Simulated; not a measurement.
# Cu3Zr2S7, r2SCAN: a self-consistent calculation at fixed positions

Program: an electronic-structure code (development build), plane waves with its own PAW datasets. The cell is a known structure type with other elements put in, at an estimated volume. It was generated, and needn't be a real material.

## Input

Lengths are in Å, energies in eV and positions fractional. Keys for the starting density, mixing and convergence are left out.

```yaml
crystal:
  lattice:
    - [0.0, 4.549717, 0.0]
    - [4.549717, 0.0, 0.0]
    - [2.274858, 2.274858, -11.606633]
  atoms:
    - { symbol: Cu, position: [0.0, 0.0, 0.0] }
    - { symbol: Cu, position: [0.1818, 0.1818, 0.6364] }
    - { symbol: Cu, position: [0.8182, 0.8182, 0.3636] }
    - { symbol: Zr, position: [0.40042, 0.40042, 0.19916] }
    - { symbol: Zr, position: [0.59958, 0.59958, 0.80084] }
    - { symbol: S, position: [0.9048, 0.4048, 0.1904] }
    - { symbol: S, position: [0.4048, 0.9048, 0.1904] }
    - { symbol: S, position: [0.0952, 0.5952, 0.8096] }
    - { symbol: S, position: [0.5952, 0.0952, 0.8096] }
    - { symbol: S, position: [0.3023, 0.3023, 0.3954] }
    - { symbol: S, position: [0.6977, 0.6977, 0.6046] }
    - { symbol: S, position: [0.5, 0.5, 0.0] }
kpoints:
  mp_grid: { grid: [4, 4, 2], shift: [0.5, 0.5, 0.0] }
magnetization:
  spin_polarized: false
scf:
  occupations: { method: fermi_dirac }
  lower_state_search: "off"
hamiltonian:
  pseudopotentials: { kind: paw }
  xc: r2scan
basis:
  ecutwfc: 500
```

## Result

- Free energy: -34622.2787 eV per cell, -2885.1899 eV per atom (its zero depends on the PAW datasets)
- Energy extrapolated to zero smearing: -34622.1623 eV per cell
- Valence electrons: 123
- k-points at the start of the run: 12
- Spin: not polarised

Electrons near each atom are the smooth valence density's integral over a sphere (radii in Å: Cu 1.40, Zr 1.40, S 1.32). The spheres may overlap, only waves up to 11 Å⁻¹ are summed, and the values aren't ionic charges.

| Atom | Electrons |
|---|---|
| Cu 1 | 17.75 |
| Cu 2 | 17.75 |
| Cu 3 | 17.75 |
| Zr 4 | 10.97 |
| Zr 5 | 10.97 |
| S 6 | 5.61 |
| S 7 | 5.61 |
| S 8 | 5.61 |
| S 9 | 5.61 |
| S 10 | 5.29 |
| S 11 | 5.29 |
| S 12 | 5.53 |

Long-wave Fourier components of the smooth valence density, as its integral over the cell times exp(-iG·r), in electrons:

| h k l | d, Å | Re | Im |
|---|---|---|---|
| 0 0 1 | 11.607 | 6.29 | 0.00 |
| 0 0 2 | 5.803 | -9.81 | 0.00 |
| 0 1 0 | 4.465 | 9.77 | 0.00 |
| 1 0 0 | 4.465 | 9.77 | 0.00 |
| 0 1 1 | 4.465 | 9.77 | 0.00 |
| 1 0 1 | 4.465 | 9.77 | 0.00 |
| 0 1 -1 | 3.922 | -7.54 | 0.00 |
| 1 0 -1 | 3.922 | -7.54 | 0.00 |
| 0 1 2 | 3.922 | -7.54 | 0.00 |
| 1 0 2 | 3.922 | -7.54 | 0.00 |
| 0 0 3 | 3.869 | 23.6 | 0.00 |
| 0 1 -2 | 3.249 | 44.3 | 0.00 |
| 1 0 -2 | 3.249 | 44.3 | 0.00 |
| 0 1 3 | 3.249 | 44.3 | 0.00 |

This state isn't known to be the ground state.
